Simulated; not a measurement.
# Sm2Cu4, r2SCAN +U with spin-orbit coupling: a self-consistent calculation at fixed positions

Program: an electronic-structure code (development build), plane waves with its own PAW datasets. The cell is a known structure type with other elements put in, at an estimated volume. It was generated, and needn't be a real material.

## Input

Lengths are in Å, energies in eV and positions fractional. Keys for the starting density, mixing and convergence are left out.

```yaml
crystal:
  lattice:
    - [0.0, 3.854805, 3.854805]
    - [3.854805, 0.0, 3.854805]
    - [3.854805, 3.854805, 0.0]
  atoms:
    - { symbol: Sm, position: [0.0, 0.0, 0.0], spin: 5, spin_axis: [0.0, 0.70711, 0.70711] }
    - { symbol: Sm, position: [0.25, 0.25, 0.25], spin: 5, spin_axis: [0.0, 0.70711, 0.70711] }
    - { symbol: Cu, position: [0.625, 0.625, 0.625], spin: 1, spin_axis: [0.0, 0.70711, 0.70711] }
    - { symbol: Cu, position: [0.125, 0.625, 0.625], spin: 1, spin_axis: [0.0, 0.70711, 0.70711] }
    - { symbol: Cu, position: [0.625, 0.625, 0.125], spin: 1, spin_axis: [0.0, 0.70711, 0.70711] }
    - { symbol: Cu, position: [0.625, 0.125, 0.625], spin: 1, spin_axis: [0.0, 0.70711, 0.70711] }
kpoints:
  mp_grid: { grid: [4, 4, 4], shift: [0.0, 0.0, 0.0] }
magnetization:
  noncollinear: true
  spin_orbit: true
scf:
  occupations: { method: fermi_dirac, width: 0.0139 }
hamiltonian:
  pseudopotentials: { kind: paw_fr }
  xc: r2scan
  hubbard:
    projectors: all-electron-ortho-atomic
    sites:
      - { species: Cu, l: d, u_eff: 3.56 }
      - { species: Sm, l: f, u_eff: 7.08 }
basis:
  ecutwfc: 500
```

## Result

- Free energy: -42997.2063 eV per cell, -7166.2010 eV per atom (its zero depends on the PAW datasets)
- Energy extrapolated to zero smearing: -42997.2043 eV per cell
- Valence electrons: 108
- k-points at the start of the run: 64 (the crystal's symmetry wasn't imposed)
- Spin: spinor wavefunctions
- Total spin moment of the cell: about (0.0, 8.8, 8.8) μB

Electrons near each atom are the smooth valence density's integral over a sphere (radii in Å: Sm 1.40, Cu 1.40). The spheres may overlap, only waves up to 11 Å⁻¹ are summed, and the values aren't ionic charges. The spin moments are the program's own, under a smooth weight round each atom that overlaps its neighbours', so an atom can show some of a neighbour's spin and they needn't add up to the total.

| Atom | Electrons | Spin moment (x, y, z), μB |
|---|---|---|
| Sm 1 | 13.88 | 0.00, 3.95, 3.95 |
| Sm 2 | 13.88 | 0.00, 3.95, 3.95 |
| Cu 3 | 18.53 | 0.00, 0.01, 0.01 |
| Cu 4 | 18.53 | 0.00, 0.01, 0.01 |
| Cu 5 | 18.53 | 0.00, 0.01, 0.01 |
| Cu 6 | 18.53 | 0.00, 0.01, 0.01 |

Eigenvalues of the Hubbard occupation matrices (spin and orbital together):

- Sm 1 4f: 0.00 0.00 0.00 0.00 0.00 0.00 0.00 0.00 0.98 0.98 0.99 0.99 0.99 0.99
- Sm 2 4f: 0.00 0.00 0.00 0.00 0.00 0.00 0.00 0.00 0.98 0.98 0.99 0.99 0.99 0.99
- Cu 3 3d: 0.98 0.98 0.98 0.98 0.98 0.98 0.98 0.99 0.99 0.99
- Cu 4 3d: 0.98 0.98 0.98 0.98 0.98 0.98 0.98 0.99 0.99 0.99
- Cu 5 3d: 0.98 0.98 0.98 0.98 0.98 0.98 0.98 0.98 0.99 0.99
- Cu 6 3d: 0.98 0.98 0.98 0.98 0.98 0.98 0.98 0.98 0.99 0.99

Long-wave Fourier components of the smooth valence density, as the integral over the cell of the density times exp(-iG·r), in electrons:

| h k l | d, Å | Re | Im |
|---|---|---|---|
| 0 0 1 | 4.451 | -11.9 | 11.9 |
| 0 1 0 | 4.451 | -11.9 | 11.9 |
| 1 0 0 | 4.451 | -11.9 | 11.9 |
| 1 1 1 | 4.451 | -11.9 | -11.9 |
| 0 1 -1 | 2.726 | 16.1 | 0.00 |
| 1 0 -1 | 2.726 | 16.1 | 0.00 |
| 1 1 2 | 2.726 | 16.1 | 0.00 |
| 1 2 1 | 2.726 | 16.1 | 0.00 |
| 1 -1 0 | 2.726 | 16.1 | 0.00 |
| 2 1 1 | 2.726 | 16.1 | 0.00 |
| 0 1 2 | 2.325 | 24.6 | 24.6 |
| 0 2 1 | 2.325 | 24.6 | 24.6 |
| 1 0 2 | 2.325 | 24.7 | 24.7 |
| 1 -1 1 | 2.325 | 24.7 | -24.7 |

This state isn't known to be the ground state. An open f shell has many self-consistent states, and a run often ends in a higher one.
